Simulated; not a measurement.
# O8Na4Mn4, a composed functional +U: a self-consistent calculation at fixed positions

Program: an electronic-structure code (development build), plane waves with its own PAW datasets. The cell is a slab in vacuum. It was generated, and needn't be a real material.

## Input

Lengths are in Å, energies in eV and positions fractional. Keys for the starting density, mixing and convergence are left out.

```yaml
crystal:
  lattice:
    - [4.77807, 0.0, 0.0]
    - [0.04995, 2.806332, 0.0]
    - [0.0, 0.0, 21.172785]
  atoms:
    - { symbol: O, position: [0.647927, 0.250019, 0.603858] }
    - { symbol: O, position: [0.649555, 0.310901, 0.300438] }
    - { symbol: O, position: [0.219211, 0.732813, 0.208436] }
    - { symbol: O, position: [0.207919, 0.724352, 0.511355] }
    - { symbol: Na, position: [0.22145, 0.307983, 0.28989] }
    - { symbol: Na, position: [0.205808, 0.313312, 0.610209] }
    - { symbol: Na, position: [0.690803, 0.802512, 0.228221] }
    - { symbol: Na, position: [0.692319, 0.76379, 0.527955] }
    - { symbol: O, position: [0.713293, 0.236961, 0.135277] }
    - { symbol: O, position: [0.685495, 0.306825, 0.434748] }
    - { symbol: O, position: [0.215811, 0.78671, 0.085342] }
    - { symbol: O, position: [0.199393, 0.740789, 0.387606] }
    - { symbol: Mn, position: [0.233933, 0.259103, 0.137562], spin: 4.5 }
    - { symbol: Mn, position: [0.139301, 0.27805, 0.450403], spin: 4.5 }
    - { symbol: Mn, position: [0.728357, 0.798257, 0.075135], spin: 4.5 }
    - { symbol: Mn, position: [0.696805, 0.847493, 0.372076], spin: 4.5 }
kpoints:
  mp_grid: { grid: [4, 6, 1], shift: [0.0, 0.5, 0.0] }
magnetization:
  spin_polarized: true
scf:
  occupations: { method: fermi_dirac }
hamiltonian:
  pseudopotentials: { kind: paw }
  xc:
    exchange: { pbe: { weight: 1.0, kappa: 1.012, mu: 0.223 } }
    correlation: pbe
  hubbard:
    projectors: all-electron-ortho-atomic
    sites: [{ species: Mn, l: d, u: 4.32, j: 0.52 }]
basis:
  ecutwfc: 420
```

## Result

- Free energy: -26101.2976 eV per cell, -1631.3311 eV per atom (its zero depends on the PAW datasets)
- Energy extrapolated to zero smearing: -26101.2462 eV per cell
- Valence electrons: 144
- k-points at the start of the run: 12
- Spin: collinear
- Total spin moment of the cell: about 0.7 μB

Electrons near each atom are the smooth valence density's integral over a sphere (radii in Å: O 0.95, Na 1.40, Mn 1.40). The spheres may overlap, only waves up to 11 Å⁻¹ are summed, and the values aren't ionic charges. The spin moments are the program's own, from other spheres that don't overlap.

| Atom | Electrons | Spin moment, μB |
|---|---|---|
| O 1 | 5.42 | -0.17 |
| O 2 | 5.69 | 0.05 |
| O 3 | 5.67 | 0.03 |
| O 4 | 5.70 | -0.03 |
| Na 5 | 8.72 | 0.00 |
| Na 6 | 8.38 | 0.00 |
| Na 7 | 8.76 | 0.00 |
| Na 8 | 8.67 | 0.00 |
| O 9 | 5.77 | 0.03 |
| O 10 | 5.72 | 0.04 |
| O 11 | 5.82 | 0.01 |
| O 12 | 5.70 | -0.08 |
| Mn 13 | 15.38 | -3.02 |
| Mn 14 | 15.08 | 3.14 |
| Mn 15 | 14.61 | 3.52 |
| Mn 16 | 14.71 | -3.25 |

Long-wave Fourier components of the smooth valence density, as the integral over the cell of the density times exp(-iG·r), in electrons:

| h k l | d, Å | Re | Im |
|---|---|---|---|
| 0 0 1 | 21.173 | -30.2 | -64.7 |
| 0 0 2 | 10.586 | 15.6 | -19.7 |
| 0 0 3 | 7.058 | -15.2 | -20.9 |
| 0 0 4 | 5.293 | -24.4 | -8.46 |
| 1 0 0 | 4.777 | -3.26 | -0.40 |
| 1 0 1 | 4.660 | -0.30 | 5.30 |
| 1 0 -1 | 4.660 | -3.13 | -0.32 |
| 1 0 2 | 4.354 | -0.61 | 4.19 |
| 1 0 -2 | 4.354 | 13.4 | 0.45 |
| 0 0 5 | 4.235 | -5.32 | -5.28 |
| 1 0 3 | 3.956 | -2.98 | 6.50 |
| 1 0 -3 | 3.956 | -10.4 | 20.8 |
| 1 0 4 | 3.546 | 18.3 | 9.31 |
| 1 0 -4 | 3.546 | -13.0 | -9.60 |

A later search on this cell and these settings reached a state 3.2 meV per atom lower, so the state above isn't the ground state.
